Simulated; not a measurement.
# Ba2Ti2O6, r2SCAN +U: a self-consistent calculation at fixed positions

Program: an electronic-structure code (development build), plane waves with its own PAW datasets. The cell matches entry 9014273 of the Crystallography Open Database, at 1.048 times its volume per atom.

## Input

Lengths are in Å, energies in eV and positions fractional. Keys for the starting density, mixing and convergence are left out.

```yaml
crystal:
  lattice:
    - [4.04899613, 0.0, 0.0]
    - [0.0, 8.09799226, 0.0]
    - [0.0, 0.0, 4.08962831]
  atoms:
    - { symbol: Ba, position: [0.0, 0.0, 0.0] }
    - { symbol: Ba, position: [0.0, 0.5, 0.0] }
    - { symbol: Ti, position: [0.5, 0.25, 0.265] }
    - { symbol: Ti, position: [0.5, 0.75, 0.265] }
    - { symbol: O, position: [0.5, 0.25, 0.977] }
    - { symbol: O, position: [0.5, 0.75, 0.977] }
    - { symbol: O, position: [0.5, 0.0, 0.236] }
    - { symbol: O, position: [0.5, 0.5, 0.236] }
    - { symbol: O, position: [0.0, 0.25, 0.236] }
    - { symbol: O, position: [0.0, 0.75, 0.236] }
kpoints:
  mp_grid: { grid: [5, 3, 5], shift: [0.0, 0.0, 0.0] }
magnetization:
  spin_polarized: false
scf:
  occupations: { method: fermi_dirac }
hamiltonian:
  pseudopotentials: { kind: paw }
  xc: r2scan
  hubbard: { projectors: atomic, sites: [{ species: Ti, l: d, u_eff: 6.42 }] }
basis:
  ecutwfc: 500
```

## Result

- Free energy: -20321.9963 eV per cell, -2032.1996 eV per atom (its zero depends on the PAW datasets)
- Energy extrapolated to zero smearing: -20321.9963 eV per cell
- Valence electrons: 80
- k-points at the start of the run: 18
- Spin: not polarised

Electrons near each atom are the smooth valence density's integral over a sphere (radii in Å: Ba 1.40, Ti 1.40, O 0.95). The spheres may overlap, only waves up to 11 Å⁻¹ are summed, and the values aren't ionic charges.

| Atom | Electrons |
|---|---|
| Ba 1 | 7.88 |
| Ba 2 | 7.88 |
| Ti 3 | 15.12 |
| Ti 4 | 15.12 |
| O 5 | 7.24 |
| O 6 | 7.24 |
| O 7 | 5.90 |
| O 8 | 5.90 |
| O 9 | 5.90 |
| O 10 | 5.90 |

Eigenvalues of the Hubbard occupation matrices (for one spin):

- Ti 3 3d: 0.17 0.39 0.46 0.46 0.76
- Ti 4 3d: 0.17 0.39 0.46 0.46 0.76

Long-wave Fourier components of the smooth valence density, as its integral over the cell times exp(-iG·r), in electrons:

| h k l | d, Å | Re | Im |
|---|---|---|---|
| 0 0 1 | 4.090 | 21.2 | -37.3 |
| 0 2 0 | 4.049 | -16.9 | 0.00 |
| 1 0 0 | 4.049 | -16.9 | 0.00 |
| 0 2 1 | 2.877 | -0.66 | 13.1 |
| 0 2 -1 | 2.877 | -0.66 | -13.1 |
| 1 0 1 | 2.877 | -0.66 | 13.1 |
| 1 0 -1 | 2.877 | -0.66 | -13.1 |
| 1 2 0 | 2.863 | 11.4 | 0.00 |
| 1 -2 0 | 2.863 | 11.4 | 0.00 |
| 1 2 1 | 2.345 | 8.61 | 4.28 |
| 1 2 -1 | 2.345 | 8.61 | -4.28 |
| 1 -2 1 | 2.345 | 8.61 | 4.28 |
| 1 -2 -1 | 2.345 | 8.61 | -4.28 |
| 0 0 2 | 2.045 | -13.9 | 1.88 |

This state isn't known to be the ground state.
